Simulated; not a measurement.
# Yb2TbSn3Rh3, r2SCAN: a self-consistent calculation at fixed positions

Program: an electronic-structure code (development build), plane waves with its own PAW datasets. The cell is a crystal's, with a point defect. It was generated, and needn't be a real material.

## Input

Lengths are in Å, energies in eV and positions fractional. Keys for the starting density, mixing and convergence are left out.

```yaml
crystal:
  lattice:
    - [3.815761, 6.324683, 0.048438]
    - [-3.600053, 6.200144, -0.128412]
    - [0.086064, -0.02247, 3.796282]
  atoms:
    - { symbol: Yb, position: [0.379225, 0.647793, 0.99707] }
    - { symbol: Yb, position: [0.595458, 0.008106, 0.031782] }
    - { symbol: Tb, position: [0.003193, 0.404879, 0.01187] }
    - { symbol: Sn, position: [0.735691, 0.268968, 0.520598] }
    - { symbol: Sn, position: [0.265431, 0.012331, 0.499567] }
    - { symbol: Sn, position: [0.015887, 0.733758, 0.490239] }
    - { symbol: Rh, position: [0.329564, 0.353649, 0.433641] }
    - { symbol: Rh, position: [0.671625, 0.668535, 0.466645] }
    - { symbol: Rh, position: [0.996972, 0.008234, 0.992214] }
kpoints:
  mp_grid: { grid: [3, 3, 5], shift: [0.0, 0.5, 0.5] }
magnetization:
  spin_polarized: false
scf:
  occupations: { method: fermi_dirac }
  lower_state_search: standard
hamiltonian:
  pseudopotentials: { kind: paw }
  xc: r2scan
basis:
  ecutwfc: 500
```

## Result

- Free energy: -74931.2326 eV per cell, -8325.6925 eV per atom (its zero depends on the PAW datasets)
- Energy extrapolated to zero smearing: -74931.0497 eV per cell
- Valence electrons: 160
- k-points at the start of the run: 23
- Spin: not polarised

Electrons near each atom are the smooth valence density's integral over a sphere (radii in Å: Yb 1.40, Tb 1.40, Sn 1.40, Rh 1.40). The spheres may overlap, only waves up to 11 Å⁻¹ are summed, and the values aren't ionic charges.

| Atom | Electrons |
|---|---|
| Yb 1 | 22.22 |
| Yb 2 | 22.18 |
| Tb 3 | 16.97 |
| Sn 4 | 12.45 |
| Sn 5 | 12.53 |
| Sn 6 | 12.55 |
| Rh 7 | 16.48 |
| Rh 8 | 16.44 |
| Rh 9 | 16.57 |

Long-wave Fourier components of the smooth valence density, as its integral over the cell times exp(-iG·r), in electrons:

| h k l | d, Å | Re | Im |
|---|---|---|---|
| 1 0 0 | 6.473 | -6.42 | -3.90 |
| 0 1 0 | 6.280 | 2.83 | 6.35 |
| 1 1 0 | 6.259 | 1.02 | 0.78 |
| 0 0 1 | 3.793 | 9.70 | -10.9 |
| 1 -1 0 | 3.703 | -2.81 | 17.1 |
| 2 1 0 | 3.690 | 7.75 | -15.1 |
| 1 2 0 | 3.583 | 6.46 | 16.0 |
| 1 0 1 | 3.322 | -0.31 | 2.93 |
| 0 1 -1 | 3.316 | 14.1 | 2.93 |
| 1 1 -1 | 3.263 | 3.60 | -8.46 |
| 2 0 0 | 3.236 | 9.66 | -0.41 |
| 1 0 -1 | 3.225 | 1.72 | -7.04 |
| 1 1 1 | 3.225 | 12.4 | 8.95 |
| 0 1 1 | 3.182 | 12.0 | 6.15 |

This state isn't known to be the ground state.
